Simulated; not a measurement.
# Cd2S2Na2, r2SCAN: a self-consistent calculation at fixed positions

Program: an electronic-structure code (development build), plane waves with its own PAW datasets. The cell is a known structure type with other elements put in, at an estimated volume. It was generated, and needn't be a real material.

## Input

Lengths are in Å, energies in eV and positions fractional. Keys for the starting density, mixing and convergence are left out.

```yaml
crystal:
  lattice:
    - [4.40604, 0.0, 0.0]
    - [0.0, 4.40604, 0.0]
    - [0.0, 0.0, 7.140611]
  atoms:
    - { symbol: Cd, position: [0.25, 0.25, 0.65] }
    - { symbol: Cd, position: [0.75, 0.75, 0.35] }
    - { symbol: S, position: [0.25, 0.25, 0.21] }
    - { symbol: S, position: [0.75, 0.75, 0.79] }
    - { symbol: Na, position: [0.75, 0.25, 0.0] }
    - { symbol: Na, position: [0.25, 0.75, 0.0] }
kpoints:
  mp_grid: { grid: [4, 4, 3], shift: [0.5, 0.5, 0.5] }
magnetization:
  spin_polarized: false
scf:
  occupations: { method: cold, width: 0.054 }
  lower_state_search: "off"
hamiltonian:
  pseudopotentials: { kind: paw }
  xc: r2scan
basis:
  ecutwfc: 500
```

## Result

- Free energy: -21327.6781 eV per cell, -3554.6130 eV per atom (its zero depends on the PAW datasets)
- Energy extrapolated to zero smearing: -21327.6773 eV per cell
- Valence electrons: 70
- k-points at the start of the run: 6
- Spin: not polarised

Electrons near each atom are the smooth valence density's integral over a sphere (radii in Å: Cd 1.40, S 1.32, Na 1.40). The spheres may overlap, only waves up to 11 Å⁻¹ are summed, and the values aren't ionic charges.

| Atom | Electrons |
|---|---|
| Cd 1 | 18.52 |
| Cd 2 | 18.52 |
| S 3 | 5.22 |
| S 4 | 5.22 |
| Na 5 | 8.46 |
| Na 6 | 8.46 |

Long-wave Fourier components of the smooth valence density, as its integral over the cell times exp(-iG·r), in electrons:

| h k l | d, Å | Re | Im |
|---|---|---|---|
| 0 0 1 | 7.141 | -2.29 | 0.00 |
| 0 1 1 | 3.750 | 17.6 | 0.00 |
| 0 1 -1 | 3.750 | -17.6 | 0.00 |
| 1 0 1 | 3.750 | 17.6 | 0.00 |
| 1 0 -1 | 3.750 | -17.6 | 0.00 |
| 0 0 2 | 3.570 | -1.22 | 0.00 |
| 1 1 0 | 3.115 | -19.7 | 0.00 |
| 1 -1 0 | 3.115 | 19.7 | 0.00 |
| 1 1 1 | 2.856 | 27.1 | 0.00 |
| 1 1 -1 | 2.856 | 27.1 | 0.00 |
| 1 -1 1 | 2.856 | -27.1 | 0.00 |
| 1 -1 -1 | 2.856 | -27.1 | 0.00 |
| 0 1 2 | 2.774 | -26.4 | 0.00 |
| 0 1 -2 | 2.774 | 26.4 | 0.00 |

This state isn't known to be the ground state.
